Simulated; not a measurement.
# Ag, LC-ωPBE: a self-consistent calculation at fixed positions

Program: an electronic-structure code (development build), plane waves with its own PAW datasets. The system is an isolated atom, molecule or cluster in a periodic box.

## Input

Lengths are in Å, energies in eV and positions fractional. Keys for the starting density, mixing and convergence are left out.

```yaml
crystal:
  lattice:
    - [9.273851, 0.0, 0.0]
    - [0.0, 9.166552, 0.0]
    - [0.0, 0.0, 8.854881]
  atoms:
    - { symbol: Ag, position: [0.5, 0.5, 0.5], spin: 1.0 }
kpoints:
  mp_grid: { grid: [1, 1, 1], shift: [0, 0, 0] }
magnetization:
  spin_polarized: true
scf:
  occupations: { method: gaussian, width: 0.0731 }
hamiltonian:
  pseudopotentials: { kind: paw }
  xc: lc_wpbe
basis:
  ecutwfc: 420
```

## Result

- Free energy: -7586.2542 eV per cell, -7586.2542 eV per atom (its zero depends on the PAW datasets)
- Valence electrons: 19
- k-points at the start of the run: 1
- Spin: collinear
- Total spin moment of the cell: about 1.0 μB

Electrons near each atom are the smooth valence density's integral over a sphere (radii in Å: Ag 1.40). The spheres may overlap, only waves up to 11 Å⁻¹ are summed, and the values aren't ionic charges. The spin moments are the program's own, from other spheres that don't overlap.

| Atom | Electrons | Spin moment, μB |
|---|---|---|
| Ag 1 | 17.82 | 0.99 |

Long-wave Fourier components of the smooth valence density, as its integral over the cell times exp(-iG·r), in electrons:

| h k l | d, Å | Re | Im |
|---|---|---|---|
| 1 0 0 | 9.274 | -18.1 | 0.00 |
| 0 1 0 | 9.167 | -18.1 | 0.00 |
| 0 0 1 | 8.855 | -18.0 | 0.00 |
| 1 1 0 | 6.519 | 17.2 | 0.00 |
| 1 -1 0 | 6.519 | 17.2 | 0.00 |
| 1 0 1 | 6.404 | 17.2 | 0.00 |
| 1 0 -1 | 6.404 | 17.2 | 0.00 |
| 0 1 1 | 6.369 | 17.2 | 0.00 |
| 0 1 -1 | 6.369 | 17.2 | 0.00 |
| 1 1 1 | 5.250 | -16.4 | 0.00 |
| 1 1 -1 | 5.250 | -16.4 | 0.00 |
| 1 -1 1 | 5.250 | -16.4 | 0.00 |
| 1 -1 -1 | 5.250 | -16.4 | 0.00 |
| 2 0 0 | 4.637 | 15.8 | 0.00 |

This state isn't known to be the ground state.
